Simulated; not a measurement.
# O8Ni4Zn2, PBE +U: a self-consistent calculation at fixed positions

Program: an electronic-structure code (development build), plane waves with its own PAW datasets. The cell is a known structure type with other elements put in, at an estimated volume. It was generated, and needn't be a real material.

## Input

Lengths are in Å, energies in eV and positions fractional. Keys for the starting density, mixing and convergence are left out.

```yaml
crystal:
  lattice:
    - [0.0, 4.14805838, 4.14805838]
    - [4.14805838, 0.0, 4.14805838]
    - [4.14805838, 4.14805838, 0.0]
  atoms:
    - { symbol: O, position: [0.375, 0.375, 0.375] }
    - { symbol: O, position: [0.375, 0.875, 0.875] }
    - { symbol: O, position: [0.375, 0.375, 0.875] }
    - { symbol: O, position: [0.875, 0.375, 0.875] }
    - { symbol: O, position: [0.875, 0.375, 0.375] }
    - { symbol: O, position: [0.875, 0.875, 0.875] }
    - { symbol: O, position: [0.375, 0.875, 0.375] }
    - { symbol: O, position: [0.875, 0.875, 0.375] }
    - { symbol: Ni, position: [0.625, 0.625, 0.625] }
    - { symbol: Ni, position: [0.125, 0.625, 0.625] }
    - { symbol: Ni, position: [0.625, 0.625, 0.125] }
    - { symbol: Ni, position: [0.625, 0.125, 0.625] }
    - { symbol: Zn, position: [0.0, 0.0, 0.0] }
    - { symbol: Zn, position: [0.25, 0.25, 0.25] }
kpoints:
  mp_grid: { grid: [4, 4, 4], shift: [0.0, 0.0, 0.0] }
magnetization:
  spin_polarized: true
scf:
  occupations: { method: cold, width: 0.0135 }
hamiltonian:
  pseudopotentials: { kind: paw }
  xc: pbe
  hubbard:
    projectors: all-electron-ortho-atomic
    sites: [{ species: Ni, l: d, u_eff: 2.63 }]
total_charge: 2
basis:
  ecutwfc: 420
```

## Result

- Free energy: -34541.3823 eV per cell, -2467.2416 eV per atom (its zero depends on the PAW datasets)
- Energy extrapolated to zero smearing: -34541.3824 eV per cell
- Valence electrons: 142
- k-points at the start of the run: 8
- Spin: collinear
- Total spin moment of the cell: about 2.0 μB

Electrons near each atom are the smooth valence density's integral over a sphere (radii in Å: O 0.95, Ni 1.38, Zn 1.40). The spheres may overlap, only waves up to 11 Å⁻¹ are summed, and the values aren't ionic charges. The spin moments are the program's own, from other spheres that don't overlap.

| Atom | Electrons | Spin moment, μB |
|---|---|---|
| O 1 | 5.54 | -0.20 |
| O 2 | 5.54 | -0.20 |
| O 3 | 5.54 | -0.20 |
| O 4 | 5.54 | -0.20 |
| O 5 | 5.54 | -0.20 |
| O 6 | 5.54 | -0.20 |
| O 7 | 5.54 | -0.20 |
| O 8 | 5.54 | -0.20 |
| Ni 9 | 17.49 | 0.99 |
| Ni 10 | 17.49 | 0.99 |
| Ni 11 | 17.49 | 0.99 |
| Ni 12 | 17.49 | 0.99 |
| Zn 13 | 12.86 | -0.13 |
| Zn 14 | 12.86 | -0.13 |

Long-wave Fourier components of the smooth valence density, as its integral over the cell times exp(-iG·r), in electrons:

| h k l | d, Å | Re | Im |
|---|---|---|---|
| 0 0 1 | 4.790 | -12.1 | 12.1 |
| 0 1 0 | 4.790 | -12.1 | 12.1 |
| 1 0 0 | 4.790 | -12.1 | 12.1 |
| 1 1 1 | 4.790 | -12.1 | -12.1 |
| 0 1 -1 | 2.933 | 16.4 | 0.00 |
| 1 0 -1 | 2.933 | 16.4 | 0.00 |
| 1 1 2 | 2.933 | 16.4 | 0.00 |
| 1 -1 0 | 2.933 | 16.4 | 0.00 |
| 1 2 1 | 2.933 | 16.4 | 0.00 |
| 2 1 1 | 2.933 | 16.4 | 0.00 |
| 0 1 2 | 2.501 | 24.7 | 24.7 |
| 0 2 1 | 2.501 | 24.7 | 24.7 |
| 1 0 2 | 2.501 | 24.7 | 24.7 |
| 1 1 -1 | 2.501 | 24.7 | -24.7 |

This state isn't known to be the ground state.
